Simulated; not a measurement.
# BO4H4, PBE: a self-consistent calculation at fixed positions

Program: an electronic-structure code (development build), plane waves with its own PAW datasets. The system is an isolated atom, molecule or cluster in a periodic box.

## Input

Lengths are in Å, energies in eV and positions fractional. Keys for the starting density, mixing and convergence are left out.

```yaml
crystal:
  lattice:
    - [13.257617, 0.0, 0.0]
    - [0.0, 13.257617, 0.0]
    - [0.0, 0.0, 13.257617]
  atoms:
    - { symbol: B, position: [0.5, 0.5, 0.5] }
    - { symbol: O, position: [0.567365404, 0.567365404, 0.567365404] }
    - { symbol: H, position: [0.558122047, 0.558122047, 0.639416857] }
    - { symbol: O, position: [0.567365404, 0.432634596, 0.432634596] }
    - { symbol: H, position: [0.612318587, 0.387681413, 0.468976222] }
    - { symbol: O, position: [0.432634596, 0.567365404, 0.432634596] }
    - { symbol: H, position: [0.387681413, 0.612318587, 0.468976222] }
    - { symbol: O, position: [0.432634596, 0.432634596, 0.567365404] }
    - { symbol: H, position: [0.441877953, 0.441877953, 0.639416857] }
kpoints:
  mp_grid: { grid: [1, 1, 1], shift: [0.0, 0.0, 0.0] }
magnetization:
  spin_polarized: true
scf:
  occupations: { method: fermi_dirac }
hamiltonian:
  pseudopotentials: { kind: paw }
  xc: pbe
basis:
  ecutwfc: 420
```

## Result

- Free energy: -2488.4728 eV per cell, -276.4970 eV per atom (its zero depends on the PAW datasets)
- Energy extrapolated to zero smearing: -2488.4470 eV per cell
- Valence electrons: 31
- k-points at the start of the run: 1
- Spin: collinear
- Total spin moment of the cell: about 1.0 μB

Electrons near each atom are the smooth valence density's integral over a sphere (radii in Å: B 1.15, O 0.95, H 0.66). The spheres may overlap, only waves up to 11 Å⁻¹ are summed, and the values aren't ionic charges. The spin moments are the program's own, from other spheres that don't overlap.

| Atom | Electrons | Spin moment, μB |
|---|---|---|
| B 1 | 4.15 | -0.01 |
| O 2 | 5.82 | 0.08 |
| H 3 | 1.04 | 0.00 |
| O 4 | 5.80 | 0.10 |
| H 5 | 1.03 | 0.00 |
| O 6 | 5.80 | 0.10 |
| H 7 | 1.03 | 0.00 |
| O 8 | 5.82 | 0.08 |
| H 9 | 1.04 | 0.00 |

Long-wave Fourier components of the smooth valence density, as its integral over the cell times exp(-iG·r), in electrons:

| h k l | d, Å | Re | Im |
|---|---|---|---|
| 0 0 1 | 13.258 | -27.6 | 0.83 |
| 0 1 0 | 13.258 | -27.7 | 0.00 |
| 1 0 0 | 13.258 | -27.7 | 0.00 |
| 0 1 1 | 9.375 | 24.6 | -0.80 |
| 0 1 -1 | 9.375 | 24.6 | 0.80 |
| 1 0 1 | 9.375 | 24.6 | -0.80 |
| 1 0 -1 | 9.375 | 24.6 | 0.80 |
| 1 1 0 | 9.375 | 25.1 | 0.00 |
| 1 -1 0 | 9.375 | 24.4 | 0.00 |
| 1 1 1 | 7.654 | -22.4 | -1.16 |
| 1 1 -1 | 7.654 | -22.4 | 1.16 |
| 1 -1 1 | 7.654 | -21.6 | 2.69 |
| 1 -1 -1 | 7.654 | -21.6 | -2.69 |
| 0 0 2 | 6.629 | 18.8 | -0.93 |

This state isn't known to be the ground state.
